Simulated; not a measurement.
# OsZnBa2O6, PBE +U: a self-consistent calculation at fixed positions

Program: an electronic-structure code (development build), plane waves with its own PAW datasets. The cell is a known structure type with other elements put in, at an estimated volume. It was generated, and needn't be a real material.

## Input

Lengths are in Å, energies in eV and positions fractional. Keys for the starting density, mixing and convergence are left out.

```yaml
crystal:
  lattice:
    - [0.0, 4.02516022, 4.02516022]
    - [4.02516022, 0.0, 4.02516022]
    - [4.02516022, 4.02516022, 0.0]
  atoms:
    - { symbol: Os, position: [0.0, 0.0, 0.0], spin: 2.0 }
    - { symbol: Zn, position: [0.5, 0.5, 0.5] }
    - { symbol: Ba, position: [0.25, 0.25, 0.25] }
    - { symbol: Ba, position: [0.75, 0.75, 0.75] }
    - { symbol: O, position: [0.763343554, 0.236656446, 0.236656446] }
    - { symbol: O, position: [0.236656446, 0.763343554, 0.763343554] }
    - { symbol: O, position: [0.236656446, 0.763343554, 0.236656446] }
    - { symbol: O, position: [0.763343554, 0.236656446, 0.763343554] }
    - { symbol: O, position: [0.236656446, 0.236656446, 0.763343554] }
    - { symbol: O, position: [0.763343554, 0.763343554, 0.236656446] }
kpoints:
  mp_grid: { grid: [4, 4, 4], shift: [0.0, 0.0, 0.0] }
magnetization:
  spin_polarized: true
scf:
  occupations: { method: fermi_dirac }
hamiltonian:
  pseudopotentials: { kind: paw }
  xc: pbe
  hubbard:
    projectors: all-electron-ortho-atomic
    sites: [{ species: Os, l: d, u_eff: 3.98 }]
basis:
  ecutwfc: 420
```

## Result

- Free energy: -30007.2440 eV per cell, -3000.7244 eV per atom (its zero depends on the PAW datasets)
- Energy extrapolated to zero smearing: -30007.1810 eV per cell
- Valence electrons: 84
- k-points at the start of the run: 8
- Spin: collinear
- Total spin moment of the cell: about 2.0 μB

Electrons near each atom are the smooth valence density's integral over a sphere (radii in Å: Os 1.40, Zn 1.40, Ba 1.40, O 0.95). The spheres may overlap, only waves up to 11 Å⁻¹ are summed, and the values aren't ionic charges. The spin moments are the program's own, from other spheres that don't overlap.

| Atom | Electrons | Spin moment, μB |
|---|---|---|
| Os 1 | 15.97 | 0.94 |
| Zn 2 | 11.42 | 0.00 |
| Ba 3 | 7.40 | 0.01 |
| Ba 4 | 7.40 | 0.01 |
| O 5 | 5.74 | 0.05 |
| O 6 | 5.74 | 0.05 |
| O 7 | 5.74 | 0.05 |
| O 8 | 5.74 | 0.05 |
| O 9 | 5.74 | 0.05 |
| O 10 | 5.74 | 0.05 |

Eigenvalues of the Hubbard occupation matrices (spin up; spin down):

- Os 1 5d: 0.47 0.47 0.88 0.88 0.88; 0.42 0.42 0.42 0.44 0.44

Long-wave Fourier components of the smooth valence density, as its integral over the cell times exp(-iG·r), in electrons:

| h k l | d, Å | Re | Im |
|---|---|---|---|
| 0 0 1 | 4.648 | 4.77 | 0.00 |
| 0 1 0 | 4.648 | 4.77 | 0.00 |
| 1 0 0 | 4.648 | 4.77 | 0.00 |
| 1 1 1 | 4.648 | 4.77 | 0.00 |
| 0 1 1 | 4.025 | 20.6 | 0.00 |
| 1 0 1 | 4.025 | 20.6 | 0.00 |
| 1 1 0 | 4.025 | 20.6 | 0.00 |
| 1 2 1 | 2.846 | 14.2 | 0.00 |
| 2 1 1 | 2.846 | 14.2 | 0.00 |
| 0 1 -1 | 2.846 | 14.2 | 0.00 |
| 1 0 -1 | 2.846 | 14.2 | 0.00 |
| 1 1 2 | 2.846 | 14.2 | 0.00 |
| 1 -1 0 | 2.846 | 14.2 | 0.00 |
| 0 1 2 | 2.427 | -1.14 | 0.00 |

This state isn't known to be the ground state.
